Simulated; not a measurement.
# Au3Tl3Y3, r2SCAN: a self-consistent calculation at fixed positions

Program: an electronic-structure code (development build), plane waves with its own PAW datasets. The cell is a known structure type with other elements put in, then strained and with its atoms displaced. It was generated, and needn't be a real material.

## Input

Lengths are in Å, energies in eV and positions fractional. Keys for the starting density, mixing and convergence are left out.

```yaml
crystal:
  lattice:
    - [3.779784, 6.907517, -0.075926]
    - [-3.875156, 6.962579, -0.098039]
    - [0.010705, -0.048625, 3.797783]
  atoms:
    - { symbol: Au, position: [0.00947, 0.940284, 0.434375] }
    - { symbol: Tl, position: [0.234327, 0.782679, 0.966486] }
    - { symbol: Tl, position: [0.814593, 0.955597, 0.960026] }
    - { symbol: Tl, position: [0.010407, 0.260838, 0.02374] }
    - { symbol: Au, position: [0.370137, 0.262166, 0.954941] }
    - { symbol: Au, position: [0.734668, 0.642662, 0.025528] }
    - { symbol: "Y", position: [0.608442, 0.432522, 0.537194] }
    - { symbol: "Y", position: [0.379111, 0.995374, 0.486096] }
    - { symbol: "Y", position: [0.022924, 0.55116, 0.492122] }
kpoints:
  mp_grid: { grid: [3, 3, 5], shift: [0.5, 0.0, 0.0] }
magnetization:
  spin_polarized: false
scf:
  occupations: { method: cold, width: 0.0773 }
  lower_state_search: "off"
hamiltonian:
  pseudopotentials: { kind: paw }
  xc: r2scan
basis:
  ecutwfc: 500
```

## Result

- Free energy: -85445.6785 eV per cell, -9493.9643 eV per atom (its zero depends on the PAW datasets)
- Energy extrapolated to zero smearing: -85445.6778 eV per cell
- Valence electrons: 129
- k-points at the start of the run: 23
- Spin: not polarised

Electrons near each atom are the smooth valence density's integral over a sphere (radii in Å: Au 1.40, Tl 1.40, Y 1.40). The spheres may overlap, only waves up to 11 Å⁻¹ are summed, and the values aren't ionic charges.

| Atom | Electrons |
|---|---|
| Au 1 | 18.61 |
| Tl 2 | 11.80 |
| Tl 3 | 11.80 |
| Tl 4 | 11.59 |
| Au 5 | 17.97 |
| Au 6 | 18.11 |
| Y 7 | 8.74 |
| Y 8 | 8.89 |
| Y 9 | 8.98 |

Long-wave Fourier components of the smooth valence density, as its integral over the cell times exp(-iG·r), in electrons:

| h k l | d, Å | Re | Im |
|---|---|---|---|
| 1 1 0 | 6.933 | -2.33 | 0.13 |
| 0 1 0 | 6.741 | 8.41 | 4.85 |
| 1 0 0 | 6.662 | 15.8 | 0.07 |
| 1 2 0 | 3.981 | 22.7 | 24.2 |
| 2 1 0 | 3.932 | 20.0 | -2.75 |
| 1 -1 0 | 3.827 | 24.1 | -21.1 |
| 0 0 1 | 3.797 | 20.0 | -0.62 |
| 2 2 0 | 3.466 | 10.9 | 8.43 |
| 0 2 0 | 3.370 | -0.02 | 7.51 |
| 1 1 -1 | 3.366 | -11.9 | 0.54 |
| 0 1 -1 | 3.333 | -11.1 | -1.50 |
| 2 0 0 | 3.331 | 1.11 | 10.5 |
| 1 0 -1 | 3.309 | -10.1 | 13.0 |
| 1 1 1 | 3.295 | -22.2 | -3.24 |

This state isn't known to be the ground state.
